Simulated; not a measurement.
# Ho2Si4Co2, PBE: a self-consistent calculation at fixed positions

Program: an electronic-structure code (development build), plane waves with its own PAW datasets. The cell is strained, with displaced atoms. It was generated, and needn't be a real material.

## Input

Lengths are in Å, energies in eV and positions fractional. Keys for the starting density, mixing and convergence are left out.

```yaml
crystal:
  lattice:
    - [3.949136, -0.001499, -0.007038]
    - [1.977628, -8.122871, -0.05229]
    - [0.00697, -0.023662, -3.947999]
  atoms:
    - { symbol: Ho, position: [0.133196, 0.792164, 0.735456] }
    - { symbol: Ho, position: [0.878234, 0.224645, 0.230851] }
    - { symbol: Si, position: [0.299386, 0.485663, 0.224928] }
    - { symbol: Si, position: [0.697213, 0.515084, 0.745986] }
    - { symbol: Si, position: [0.475268, 0.100425, 0.750767] }
    - { symbol: Si, position: [0.547697, 0.937412, 0.21384] }
    - { symbol: Co, position: [0.668486, 0.650969, 0.27731] }
    - { symbol: Co, position: [0.273165, 0.376667, 0.766514] }
kpoints:
  mp_grid: { grid: [5, 3, 5], shift: [0.0, 0.0, 0.0] }
magnetization:
  spin_polarized: false
scf:
  occupations: { method: fermi_dirac }
  lower_state_search: "off"
hamiltonian:
  pseudopotentials: { kind: paw }
  xc: pbe
basis:
  ecutwfc: 420
```

## Result

- Free energy: -35434.3041 eV per cell, -4429.2880 eV per atom (its zero depends on the PAW datasets)
- Energy extrapolated to zero smearing: -35433.6215 eV per cell
- Valence electrons: 92
- k-points at the start of the run: 38
- Spin: not polarised

Electrons near each atom are the smooth valence density's integral over a sphere (radii in Å: Ho 1.40, Si 1.40, Co 1.39). The spheres may overlap, only waves up to 11 Å⁻¹ are summed, and the values aren't ionic charges.

| Atom | Electrons |
|---|---|
| Ho 1 | 19.02 |
| Ho 2 | 19.09 |
| Si 3 | 4.08 |
| Si 4 | 4.00 |
| Si 5 | 3.64 |
| Si 6 | 3.59 |
| Co 7 | 17.23 |
| Co 8 | 17.51 |

Long-wave Fourier components of the smooth valence density, as its integral over the cell times exp(-iG·r), in electrons:

| h k l | d, Å | Re | Im |
|---|---|---|---|
| 0 1 0 | 8.122 | -13.8 | 0.70 |
| 0 2 0 | 4.061 | -27.6 | 3.35 |
| 0 0 1 | 3.948 | 0.26 | 0.27 |
| 1 1 0 | 3.838 | 9.69 | -3.06 |
| 1 0 0 | 3.837 | 8.04 | -2.20 |
| 0 1 1 | 3.567 | -7.08 | -6.46 |
| 0 1 -1 | 3.534 | 7.88 | -5.42 |
| 1 2 0 | 3.192 | 14.2 | 2.18 |
| 1 -1 0 | 3.189 | 6.84 | 6.18 |
| 0 2 1 | 2.848 | -31.9 | 7.30 |
| 0 2 -1 | 2.814 | 32.8 | -2.45 |
| 1 1 1 | 2.760 | -32.6 | 0.87 |
| 1 0 1 | 2.752 | 40.1 | 2.15 |
| 1 0 -1 | 2.751 | -38.2 | -4.67 |

This state isn't known to be the ground state.
